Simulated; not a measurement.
# NiF2C2S2, PBE with spin-orbit coupling: a self-consistent calculation at fixed positions

Program: an electronic-structure code (development build), plane waves with its own PAW datasets. The cell is a known structure type with other elements put in, then strained and with its atoms displaced. It was generated, and needn't be a real material.

## Input

Lengths are in Å, energies in eV and positions fractional. Keys for the starting density, mixing and convergence are left out.

```yaml
crystal:
  lattice:
    - [-0.015914, 3.581397, 0.019326]
    - [5.261516, -1.813801, -0.01388]
    - [1.858768, -0.039539, -5.856829]
  atoms:
    - { symbol: Ni, position: [0.013203, 0.993128, 0.992665], spin: 2, spin_axis: [0.69344, 0.15353, 0.70396] }
    - { symbol: F, position: [0.838444, 0.730172, 0.821278] }
    - { symbol: F, position: [0.139093, 0.265468, 0.163041] }
    - { symbol: C, position: [0.772174, 0.533734, 0.775497] }
    - { symbol: C, position: [0.237276, 0.493627, 0.211437] }
    - { symbol: S, position: [0.61911, 0.248599, 0.754544] }
    - { symbol: S, position: [0.382915, 0.7524, 0.260514] }
kpoints:
  mp_grid: { grid: [5, 4, 3], shift: [0.5, 0.0, 0.0] }
magnetization:
  noncollinear: true
  spin_orbit: true
scf:
  occupations: { method: fermi_dirac, width: 0.0172 }
hamiltonian:
  pseudopotentials: { kind: paw_fr }
  xc: pbe
basis:
  ecutwfc: 420
```

## Result

- Free energy: -9750.5882 eV per cell, -1392.9412 eV per atom (its zero depends on the PAW datasets)
- Energy extrapolated to zero smearing: -9750.5863 eV per cell
- Valence electrons: 52
- k-points at the start of the run: 60
- Spin: spinor wavefunctions
- Total spin moment of the cell: about (0.1, 0.0, 0.1) μB

Electrons near each atom are the smooth valence density's integral over a sphere (radii in Å: Ni 1.38, F 0.96, C 1.06, S 1.32). The spheres may overlap, only waves up to 11 Å⁻¹ are summed, and the values aren't ionic charges. The spin moments are the program's own, under a smooth weight round each atom that overlaps its neighbours', so an atom can show some of a neighbour's spin and they needn't add up to the total.

| Atom | Electrons | Spin moment (x, y, z), μB |
|---|---|---|
| Ni 1 | 17.73 | 0.02, 0.00, 0.02 |
| F 2 | 7.09 | 0.00, 0.00, 0.00 |
| F 3 | 6.86 | 0.01, 0.00, 0.01 |
| C 4 | 5.54 | 0.00, 0.00, 0.00 |
| C 5 | 4.76 | 0.02, 0.00, 0.03 |
| S 6 | 5.88 | 0.00, 0.00, 0.00 |
| S 7 | 5.99 | 0.01, 0.00, 0.01 |

Long-wave Fourier components of the smooth valence density, as its integral over the cell times exp(-iG·r), in electrons:

| h k l | d, Å | Re | Im |
|---|---|---|---|
| 0 0 1 | 5.855 | 23.8 | 1.08 |
| 0 1 0 | 5.006 | 8.40 | 1.13 |
| 0 1 1 | 4.546 | 10.9 | 0.33 |
| 1 -1 0 | 3.377 | 18.3 | -1.31 |
| 1 0 0 | 3.366 | 16.9 | -0.76 |
| 0 1 -1 | 3.338 | 17.0 | -0.59 |
| 1 -1 -1 | 3.079 | 2.71 | -2.59 |
| 1 0 1 | 3.042 | 1.31 | -0.96 |
| 0 1 2 | 2.946 | 9.23 | 0.97 |
| 0 0 2 | 2.928 | -1.09 | 0.76 |
| 1 0 -1 | 2.809 | 30.4 | -1.68 |
| 1 -1 1 | 2.793 | 29.9 | 0.19 |
| 0 2 1 | 2.605 | 11.3 | 1.30 |
| 0 2 0 | 2.503 | 3.03 | 0.19 |

This state isn't known to be the ground state.
